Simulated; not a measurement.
# O8Ag6P2, r2SCAN: a self-consistent calculation at fixed positions

Program: an electronic-structure code (development build), plane waves with its own PAW datasets. The cell is a known structure type with other elements put in, at an estimated volume. It was generated, and needn't be a real material.

## Input

Lengths are in Å, energies in eV and positions fractional. Keys for the starting density, mixing and convergence are left out.

```yaml
crystal:
  lattice:
    - [6.140058, 0.0, 0.0]
    - [0.0, 6.140058, 0.0]
    - [0.0, 0.0, 6.140058]
  atoms:
    - { symbol: O, position: [0.35, 0.35, 0.35] }
    - { symbol: O, position: [0.85, 0.15, 0.15] }
    - { symbol: O, position: [0.65, 0.65, 0.35] }
    - { symbol: O, position: [0.15, 0.85, 0.15] }
    - { symbol: O, position: [0.35, 0.65, 0.65] }
    - { symbol: O, position: [0.85, 0.85, 0.85] }
    - { symbol: O, position: [0.65, 0.35, 0.65] }
    - { symbol: O, position: [0.15, 0.15, 0.85] }
    - { symbol: Ag, position: [0.5, 0.25, 0.0] }
    - { symbol: Ag, position: [0.75, 0.0, 0.5] }
    - { symbol: Ag, position: [0.5, 0.75, 0.0] }
    - { symbol: Ag, position: [0.25, 0.0, 0.5] }
    - { symbol: Ag, position: [0.0, 0.5, 0.25] }
    - { symbol: Ag, position: [0.0, 0.5, 0.75] }
    - { symbol: P, position: [0.0, 0.0, 0.0] }
    - { symbol: P, position: [0.5, 0.5, 0.5] }
kpoints:
  mp_grid: { grid: [3, 3, 3], shift: [0.5, 0.5, 0.5] }
magnetization:
  spin_polarized: false
scf:
  occupations: { method: gaussian, width: 0.0191 }
  lower_state_search: "off"
hamiltonian:
  pseudopotentials: { kind: paw }
  xc: r2scan
basis:
  ecutwfc: 500
```

## Result

- Free energy: -51688.9774 eV per cell, -3230.5611 eV per atom (its zero depends on the PAW datasets)
- Energy extrapolated to zero smearing: -51688.9774 eV per cell
- Valence electrons: 172
- k-points at the start of the run: 4
- Spin: not polarised

Electrons near each atom are the smooth valence density's integral over a sphere (radii in Å: O 0.95, Ag 1.40, P 1.39). The spheres may overlap, only waves up to 11 Å⁻¹ are summed, and the values aren't ionic charges.

| Atom | Electrons |
|---|---|
| O 1 | 5.81 |
| O 2 | 5.81 |
| O 3 | 5.81 |
| O 4 | 5.81 |
| O 5 | 5.81 |
| O 6 | 5.81 |
| O 7 | 5.81 |
| O 8 | 5.81 |
| Ag 9 | 17.85 |
| Ag 10 | 17.85 |
| Ag 11 | 17.85 |
| Ag 12 | 17.85 |
| Ag 13 | 17.85 |
| Ag 14 | 17.85 |
| P 15 | 8.64 |
| P 16 | 8.64 |

Long-wave Fourier components of the smooth valence density, as its integral over the cell times exp(-iG·r), in electrons:

| h k l | d, Å | Re | Im |
|---|---|---|---|
| 0 1 1 | 4.342 | -10.7 | 0.00 |
| 0 1 -1 | 4.342 | -10.7 | 0.00 |
| 1 0 1 | 4.342 | -10.7 | 0.00 |
| 1 0 -1 | 4.342 | -10.7 | 0.00 |
| 1 1 0 | 4.342 | -10.7 | 0.00 |
| 1 -1 0 | 4.342 | -10.7 | 0.00 |
| 0 0 2 | 3.070 | 17.8 | 0.00 |
| 0 2 0 | 3.070 | 17.8 | 0.00 |
| 2 0 0 | 3.070 | 17.8 | 0.00 |
| 0 1 2 | 2.746 | 47.5 | 0.00 |
| 0 1 -2 | 2.746 | 47.5 | 0.00 |
| 0 2 1 | 2.746 | -47.5 | 0.00 |
| 0 2 -1 | 2.746 | -47.5 | 0.00 |
| 1 0 2 | 2.746 | -47.5 | 0.00 |

This state isn't known to be the ground state.
